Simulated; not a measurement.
# Th4Cl16, revPBE: a self-consistent calculation at fixed positions

Program: an electronic-structure code (development build), plane waves with its own PAW datasets. The cell is disordered. It was generated, and needn't be a real material.

## Input

Lengths are in Å, energies in eV and positions fractional. Keys for the starting density, mixing and convergence are left out.

```yaml
crystal:
  lattice:
    - [7.482836, 0.532705, 0.175008]
    - [-1.038648, 8.487161, 0.893025]
    - [-0.247454, 0.780579, 8.525727]
  atoms:
    - { symbol: Th, position: [0.227634, 0.138575, 0.520381] }
    - { symbol: Th, position: [0.826231, 0.203838, 0.135296] }
    - { symbol: Th, position: [0.708613, 0.38298, 0.527699] }
    - { symbol: Th, position: [0.166244, 0.535101, 0.870266] }
    - { symbol: Cl, position: [0.855366, 0.801112, 0.546209] }
    - { symbol: Cl, position: [0.02176, 0.575876, 0.253556] }
    - { symbol: Cl, position: [0.426711, 0.343607, 0.187299] }
    - { symbol: Cl, position: [0.366176, 0.640508, 0.193342] }
    - { symbol: Cl, position: [0.586925, 0.975603, 0.928434] }
    - { symbol: Cl, position: [0.890823, 0.088406, 0.785972] }
    - { symbol: Cl, position: [0.093637, 0.862731, 0.31207] }
    - { symbol: Cl, position: [0.245541, 0.158251, 0.02831] }
    - { symbol: Cl, position: [0.425624, 0.940376, 0.211967] }
    - { symbol: Cl, position: [0.739535, 0.814183, 0.25452] }
    - { symbol: Cl, position: [0.666408, 0.716986, 0.811035] }
    - { symbol: Cl, position: [0.299788, 0.529428, 0.498439] }
    - { symbol: Cl, position: [0.69381, 0.573276, 0.110697] }
    - { symbol: Cl, position: [0.919761, 0.815038, 0.988947] }
    - { symbol: Cl, position: [0.245233, 0.915328, 0.887073] }
    - { symbol: Cl, position: [0.448505, 0.809134, 0.516903] }
kpoints:
  mp_grid: { grid: [3, 2, 2], shift: [0.5, 0.5, 0.0] }
magnetization:
  spin_polarized: false
scf:
  occupations: { method: fermi_dirac }
  lower_state_search: "off"
hamiltonian:
  pseudopotentials: { kind: paw }
  xc: revpbe
basis:
  ecutwfc: 420
```

## Result

- Free energy: -70298.3977 eV per cell, -3514.9199 eV per atom (its zero depends on the PAW datasets)
- Energy extrapolated to zero smearing: -70298.0063 eV per cell
- Valence electrons: 160
- k-points at the start of the run: 6
- Spin: not polarised

Electrons near each atom are the smooth valence density's integral over a sphere (radii in Å: Th 1.40, Cl 1.28). The spheres may overlap, only waves up to 11 Å⁻¹ are summed, and the values aren't ionic charges.

| Atom | Electrons |
|---|---|
| Th 1 | 8.28 |
| Th 2 | 8.28 |
| Th 3 | 8.31 |
| Th 4 | 8.28 |
| Cl 5 | 6.08 |
| Cl 6 | 6.14 |
| Cl 7 | 6.18 |
| Cl 8 | 6.19 |
| Cl 9 | 6.14 |
| Cl 10 | 6.14 |
| Cl 11 | 6.10 |
| Cl 12 | 6.17 |
| Cl 13 | 6.10 |
| Cl 14 | 6.17 |
| Cl 15 | 6.09 |
| Cl 16 | 6.14 |
| Cl 17 | 6.15 |
| Cl 18 | 6.15 |
| Cl 19 | 6.13 |
| Cl 20 | 6.14 |

Long-wave Fourier components of the smooth valence density, as its integral over the cell times exp(-iG·r), in electrons:

| h k l | d, Å | Re | Im |
|---|---|---|---|
| 0 1 0 | 8.419 | 6.02 | 18.0 |
| 0 0 1 | 8.397 | 10.4 | -17.5 |
| 1 0 0 | 7.495 | -0.34 | -2.27 |
| 0 1 1 | 6.635 | 9.11 | 7.59 |
| 1 -1 0 | 5.740 | 6.76 | 1.15 |
| 1 0 1 | 5.621 | 1.39 | 8.53 |
| 1 0 -1 | 5.562 | 4.34 | -1.85 |
| 1 1 0 | 5.466 | -2.63 | -1.31 |
| 0 1 -1 | 5.434 | 4.88 | -4.95 |
| 1 -1 -1 | 5.045 | 5.02 | 1.54 |
| 1 1 1 | 4.895 | -3.62 | 2.24 |
| 1 -1 1 | 4.482 | -10.8 | 6.41 |
| 1 1 -1 | 4.321 | -7.99 | 6.08 |
| 0 2 0 | 4.209 | -1.44 | 0.74 |

This state isn't known to be the ground state.
